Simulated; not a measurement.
# Ba2YO6Re, PBE: a self-consistent calculation at fixed positions

Program: an electronic-structure code (development build), plane waves with its own PAW datasets. The cell is strained, with displaced atoms. It was generated, and needn't be a real material.

## Input

Lengths are in Å, energies in eV and positions fractional. Keys for the starting density, mixing and convergence are left out.

```yaml
crystal:
  lattice:
    - [-0.006273, 4.139069, 4.131048]
    - [4.152432, -0.002151, 4.126927]
    - [4.146939, 4.129453, 0.003343]
  atoms:
    - { symbol: Ba, position: [0.243444, 0.260888, 0.261391] }
    - { symbol: Ba, position: [0.759437, 0.761721, 0.723737] }
    - { symbol: "Y", position: [0.512051, 0.507923, 0.477173] }
    - { symbol: O, position: [0.741792, 0.253044, 0.258418] }
    - { symbol: O, position: [0.256671, 0.755844, 0.23834] }
    - { symbol: O, position: [0.259148, 0.752093, 0.743259] }
    - { symbol: O, position: [0.753566, 0.237943, 0.752037] }
    - { symbol: O, position: [0.275942, 0.216598, 0.733852] }
    - { symbol: O, position: [0.756306, 0.735271, 0.25157] }
    - { symbol: Re, position: [0.018138, 0.996534, 0.986426] }
kpoints:
  mp_grid: { grid: [4, 4, 4], shift: [0.5, 0.0, 0.0] }
magnetization:
  spin_polarized: false
scf:
  occupations: { method: fermi_dirac, width: 0.0256 }
  lower_state_search: "off"
hamiltonian:
  pseudopotentials: { kind: paw }
  xc: pbe
basis:
  ecutwfc: 420
```

## Result

- Free energy: -30029.5391 eV per cell, -3002.9539 eV per atom (its zero depends on the PAW datasets)
- Energy extrapolated to zero smearing: -30029.5314 eV per cell
- Valence electrons: 82
- k-points at the start of the run: 32
- Spin: not polarised

Electrons near each atom are the smooth valence density's integral over a sphere (radii in Å: Ba 1.40, Y 1.40, O 0.95, Re 1.40). The spheres may overlap, only waves up to 11 Å⁻¹ are summed, and the values aren't ionic charges.

| Atom | Electrons |
|---|---|
| Ba 1 | 7.40 |
| Ba 2 | 7.40 |
| Y 3 | 9.98 |
| O 4 | 5.71 |
| O 5 | 5.73 |
| O 6 | 5.70 |
| O 7 | 5.68 |
| O 8 | 5.71 |
| O 9 | 5.74 |
| Re 10 | 13.77 |

Long-wave Fourier components of the smooth valence density, as its integral over the cell times exp(-iG·r), in electrons:

| h k l | d, Å | Re | Im |
|---|---|---|---|
| 1 0 0 | 4.786 | 2.63 | -0.55 |
| 0 1 0 | 4.780 | 4.68 | 0.74 |
| 1 1 1 | 4.777 | 4.61 | -0.17 |
| 0 0 1 | 4.772 | 1.33 | -0.28 |
| 0 1 1 | 4.153 | 17.0 | 4.86 |
| 1 0 1 | 4.135 | 17.3 | -0.87 |
| 1 1 0 | 4.127 | 17.2 | -1.85 |
| 1 -1 0 | 2.934 | 10.4 | -2.67 |
| 1 0 -1 | 2.928 | 10.5 | -2.34 |
| 1 2 1 | 2.927 | 10.9 | -2.21 |
| 1 1 2 | 2.926 | 10.4 | 2.63 |
| 2 1 1 | 2.924 | 10.6 | -1.59 |
| 0 1 -1 | 2.919 | 10.5 | -3.21 |
| 1 -1 -1 | 2.504 | 0.93 | -0.34 |

This state isn't known to be the ground state.
